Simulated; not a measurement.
# Bi2O6Al2, r2SCAN: a self-consistent calculation at fixed positions

Program: an electronic-structure code (development build), plane waves with its own PAW datasets. The cell is strained, with displaced atoms. It was generated, and needn't be a real material. It carries a charge of -2 e.

## Input

Lengths are in Å, energies in eV and positions fractional. Keys for the starting density, mixing and convergence are left out.

```yaml
crystal:
  lattice:
    - [2.640283, 4.575887, 0.00018]
    - [-2.647063, 4.579802, 0.002495]
    - [0.000338, -3.050614, 4.393356]
  atoms:
    - { symbol: Bi, position: [0.005718, 0.998661, 0.997984] }
    - { symbol: Bi, position: [0.491559, 0.498774, 0.495171] }
    - { symbol: O, position: [0.489275, 0.442173, 0.872721] }
    - { symbol: O, position: [0.946669, 0.485872, 0.863237] }
    - { symbol: O, position: [0.444193, 0.9485, 0.877468] }
    - { symbol: O, position: [0.449151, 0.939138, 0.369076] }
    - { symbol: O, position: [0.926653, 0.003092, 0.370178] }
    - { symbol: O, position: [0.986367, 0.456184, 0.381163] }
    - { symbol: Al, position: [0.219478, 0.218717, 0.663436] }
    - { symbol: Al, position: [0.72216, 0.720411, 0.16507] }
kpoints:
  mp_grid: { grid: [4, 4, 4], shift: [0.0, 0.0, 0.5] }
magnetization:
  spin_polarized: false
scf:
  occupations: { method: fermi_dirac, width: 0.025 }
  lower_state_search: "off"
hamiltonian:
  pseudopotentials: { kind: paw }
  xc: r2scan
total_charge: -2
basis:
  ecutwfc: 500
```

## Result

- Free energy: -29289.5971 eV per cell, -2928.9597 eV per atom (its zero depends on the PAW datasets)
- Energy extrapolated to zero smearing: -29289.5937 eV per cell
- Valence electrons: 74
- k-points at the start of the run: 32
- Spin: not polarised

Electrons near each atom are the smooth valence density's integral over a sphere (radii in Å: Bi 1.40, O 0.95, Al 1.40). The spheres may overlap, only waves up to 11 Å⁻¹ are summed, and the values aren't ionic charges.

| Atom | Electrons |
|---|---|
| Bi 1 | 13.11 |
| Bi 2 | 13.11 |
| O 3 | 5.92 |
| O 4 | 5.92 |
| O 5 | 5.92 |
| O 6 | 5.93 |
| O 7 | 5.92 |
| O 8 | 5.92 |
| Al 9 | 4.22 |
| Al 10 | 4.26 |

Long-wave Fourier components of the smooth valence density, as the integral over the cell of the density times exp(-iG·r), in electrons:

| h k l | d, Å | Re | Im |
|---|---|---|---|
| 0 0 1 | 4.394 | -0.17 | -0.03 |
| 0 1 0 | 4.329 | -0.08 | -0.22 |
| 1 1 -1 | 4.324 | 0.07 | -0.61 |
| 1 0 0 | 4.322 | -0.21 | -0.23 |
| 1 1 0 | 3.761 | 9.57 | -6.24 |
| 0 1 -1 | 3.760 | 10.4 | 7.29 |
| 1 0 -1 | 3.760 | 9.27 | 5.55 |
| 0 1 1 | 2.677 | 9.79 | -6.05 |
| 1 1 -2 | 2.674 | 9.31 | 5.89 |
| 1 0 1 | 2.674 | 8.88 | -5.51 |
| 1 2 -1 | 2.645 | 5.72 | 0.86 |
| 1 -1 0 | 2.644 | 5.21 | 0.66 |
| 2 1 -1 | 2.642 | 5.66 | 0.38 |
| 1 1 1 | 2.285 | 0.42 | -0.83 |

This state isn't known to be the ground state.
